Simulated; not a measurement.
# CrMnRh, PBE with spin-orbit coupling: a self-consistent calculation at fixed positions

Program: an electronic-structure code (development build), plane waves with its own PAW datasets. The cell is a known structure type with other elements put in, at an estimated volume, with no exact symmetry. It was generated, and needn't be a real material.

## Input

Lengths are in Å, energies in eV and positions fractional. Keys for the starting density, mixing and convergence are left out.

```yaml
crystal:
  lattice:
    - [2.75038325, 0.04640007, 0.0173314]
    - [-1.38977198, 2.30330817, -0.01565555]
    - [0.31280166, -0.07533983, 6.50606257]
  atoms:
    - { symbol: Cr, position: [0.962411878, 0.945226195, 0.012666295], spin: 2.07, spin_axis: [-0.15026, -0.76974, 0.62042] }
    - { symbol: Mn, position: [0.319915086, 0.625550369, 0.323076181], spin: 3.1, spin_axis: [0.33959, 0.04152, 0.93966] }
    - { symbol: Rh, position: [0.649321325, 0.333646372, 0.670342512] }
kpoints:
  mp_grid: { grid: [7, 8, 3], shift: [0.0, 0.5, 0.0] }
magnetization:
  noncollinear: true
  spin_orbit: true
scf:
  occupations: { method: fermi_dirac }
hamiltonian:
  pseudopotentials: { kind: paw_fr }
  xc: pbe
basis:
  ecutwfc: 420
```

## Result

The moments were held by a constraint that the input above leaves out: spin_locking {"lock_directions": true}.

- Free energy: -13681.0097 eV per cell, -4560.3366 eV per atom (its zero depends on the PAW datasets)
- Energy extrapolated to zero smearing: -13680.9312 eV per cell
- Valence electrons: 46
- k-points at the start of the run: 168
- Spin: spinor wavefunctions
- Total spin moment of the cell: about (0.9, 0.1, 2.5) μB

Electrons near each atom are the smooth valence density's integral over a sphere (radii in Å: Cr 1.40, Mn 1.40, Rh 1.40). The spheres may overlap, only waves up to 11 Å⁻¹ are summed, and the values aren't ionic charges. The spin moments are the program's own, under a smooth weight round each atom that overlaps its neighbours', so an atom can show some of a neighbour's spin and they needn't add up to the total.

| Atom | Electrons | Spin moment (x, y, z), μB |
|---|---|---|
| Cr 1 | 13.50 | 0.01, 0.00, 0.02 |
| Mn 2 | 14.57 | 0.82, 0.10, 2.27 |
| Rh 3 | 16.32 | 0.03, 0.00, 0.08 |

Long-wave Fourier components of the smooth valence density, as its integral over the cell times exp(-iG·r), in electrons:

| h k l | d, Å | Re | Im |
|---|---|---|---|
| 0 0 1 | 6.504 | -0.74 | 0.09 |
| 0 0 2 | 3.252 | -3.05 | -2.54 |
| 1 0 0 | 2.377 | -1.15 | 0.69 |
| 1 -1 0 | 2.353 | 1.36 | -0.29 |
| 0 1 0 | 2.326 | -3.01 | 1.58 |
| 1 0 1 | 2.261 | -1.27 | 0.54 |
| 1 -1 1 | 2.252 | 23.4 | -1.61 |
| 1 0 -1 | 2.205 | 22.6 | 3.41 |
| 0 1 -1 | 2.201 | -0.04 | 1.77 |
| 0 1 1 | 2.180 | 22.1 | 4.24 |
| 1 -1 -1 | 2.175 | -3.06 | -0.09 |
| 0 0 3 | 2.168 | 22.2 | -0.64 |
| 1 -1 2 | 1.958 | -1.29 | -2.52 |
| 1 0 2 | 1.956 | 19.9 | 2.44 |
